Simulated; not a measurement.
# Mo6Mg2, r2SCAN: a self-consistent calculation at fixed positions

Program: an electronic-structure code (development build), plane waves with its own PAW datasets. The cell is a known structure type with other elements put in, at an estimated volume. It was generated, and needn't be a real material.

## Input

Lengths are in Å, energies in eV and positions fractional. Keys for the starting density, mixing and convergence are left out.

```yaml
crystal:
  lattice:
    - [4.847414, 0.0, 0.0]
    - [0.0, 4.847414, 0.0]
    - [0.0, 0.0, 4.847414]
  atoms:
    - { symbol: Mo, position: [0.25, 0.0, 0.5] }
    - { symbol: Mo, position: [0.5, 0.75, 0.0] }
    - { symbol: Mo, position: [0.75, 0.0, 0.5] }
    - { symbol: Mo, position: [0.5, 0.25, 0.0] }
    - { symbol: Mo, position: [0.0, 0.5, 0.75] }
    - { symbol: Mo, position: [0.0, 0.5, 0.25] }
    - { symbol: Mg, position: [0.0, 0.0, 0.0] }
    - { symbol: Mg, position: [0.5, 0.5, 0.5] }
kpoints:
  mp_grid: { grid: [4, 4, 4], shift: [0.5, 0.5, 0.5] }
magnetization:
  spin_polarized: false
scf:
  occupations: { method: fermi_dirac }
  lower_state_search: "off"
hamiltonian:
  pseudopotentials: { kind: paw }
  xc: r2scan
basis:
  ecutwfc: 500
```

## Result

- Free energy: -33655.5135 eV per cell, -4206.9392 eV per atom (its zero depends on the PAW datasets)
- Energy extrapolated to zero smearing: -33655.4280 eV per cell
- Valence electrons: 104
- k-points at the start of the run: 4
- Spin: not polarised

Electrons near each atom are the smooth valence density's integral over a sphere (radii in Å: Mo 1.40, Mg 1.40). The spheres may overlap, only waves up to 11 Å⁻¹ are summed, and the values aren't ionic charges.

| Atom | Electrons |
|---|---|
| Mo 1 | 13.08 |
| Mo 2 | 13.08 |
| Mo 3 | 13.08 |
| Mo 4 | 13.08 |
| Mo 5 | 13.08 |
| Mo 6 | 13.08 |
| Mg 7 | 9.90 |
| Mg 8 | 9.90 |

Long-wave Fourier components of the smooth valence density, as its integral over the cell times exp(-iG·r), in electrons:

| h k l | d, Å | Re | Im |
|---|---|---|---|
| 0 1 1 | 3.428 | -2.35 | 0.00 |
| 0 1 -1 | 3.428 | -2.35 | 0.00 |
| 1 0 1 | 3.428 | -2.35 | 0.00 |
| 1 0 -1 | 3.428 | -2.35 | 0.00 |
| 1 1 0 | 3.428 | -2.35 | 0.00 |
| 1 -1 0 | 3.428 | -2.35 | 0.00 |
| 0 0 2 | 2.424 | 24.7 | 0.00 |
| 0 2 0 | 2.424 | 24.7 | 0.00 |
| 2 0 0 | 2.424 | 24.7 | 0.00 |
| 0 1 2 | 2.168 | 19.8 | 0.00 |
| 0 1 -2 | 2.168 | 19.8 | 0.00 |
| 0 2 1 | 2.168 | -19.8 | 0.00 |
| 0 2 -1 | 2.168 | -19.8 | 0.00 |
| 1 0 2 | 2.168 | -19.8 | 0.00 |

This state isn't known to be the ground state.
